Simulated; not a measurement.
# Br2Ta2, PBE: a self-consistent calculation at fixed positions

Program: an electronic-structure code (development build), plane waves with its own PAW datasets. The cell is a known structure type with other elements put in, at an estimated volume. It was generated, and needn't be a real material.

## Input

Lengths are in Å, energies in eV and positions fractional. Keys for the starting density, mixing and convergence are left out.

```yaml
crystal:
  lattice:
    - [4.627947, 0.0, 0.0]
    - [0.0, 4.627947, 0.0]
    - [0.0, 0.0, 3.443543]
  atoms:
    - { symbol: Br, position: [0.0, 0.5, 0.5] }
    - { symbol: Br, position: [0.5, 0.0, 0.5] }
    - { symbol: Ta, position: [0.0, 0.0, 0.0] }
    - { symbol: Ta, position: [0.5, 0.5, 0.0] }
kpoints:
  mp_grid: { grid: [4, 4, 5], shift: [0.0, 0.0, 0.0] }
magnetization:
  spin_polarized: false
scf:
  occupations: { method: methfessel_paxton, width: 0.1496 }
  lower_state_search: "off"
hamiltonian:
  pseudopotentials: { kind: paw }
  xc: pbe
basis:
  ecutwfc: 420
```

## Result

- Free energy: -25426.7395 eV per cell, -6356.6849 eV per atom (its zero depends on the PAW datasets)
- Energy extrapolated to zero smearing: -25426.7367 eV per cell
- Valence electrons: 40
- k-points at the start of the run: 18
- Spin: not polarised

Electrons near each atom are the smooth valence density's integral over a sphere (radii in Å: Br 1.40, Ta 1.40). The spheres may overlap, only waves up to 11 Å⁻¹ are summed, and the values aren't ionic charges.

| Atom | Electrons |
|---|---|
| Br 1 | 6.29 |
| Br 2 | 6.29 |
| Ta 3 | 11.10 |
| Ta 4 | 11.10 |

Long-wave Fourier components of the smooth valence density, as its integral over the cell times exp(-iG·r), in electrons:

| h k l | d, Å | Re | Im |
|---|---|---|---|
| 0 0 1 | 3.443 | 8.37 | 0.00 |
| 1 1 0 | 3.272 | 8.03 | 0.00 |
| 1 -1 0 | 3.272 | 8.03 | 0.00 |
| 1 1 1 | 2.372 | 12.5 | 0.00 |
| 1 1 -1 | 2.372 | 12.5 | 0.00 |
| 1 -1 1 | 2.372 | 12.5 | 0.00 |
| 1 -1 -1 | 2.372 | 12.5 | 0.00 |
| 0 2 0 | 2.314 | 11.8 | 0.00 |
| 2 0 0 | 2.314 | 11.8 | 0.00 |
| 0 2 1 | 1.921 | 5.05 | 0.00 |
| 0 2 -1 | 1.921 | 5.05 | 0.00 |
| 2 0 1 | 1.921 | 5.05 | 0.00 |
| 2 0 -1 | 1.921 | 5.05 | 0.00 |
| 0 0 2 | 1.722 | 5.47 | 0.00 |

This state isn't known to be the ground state.
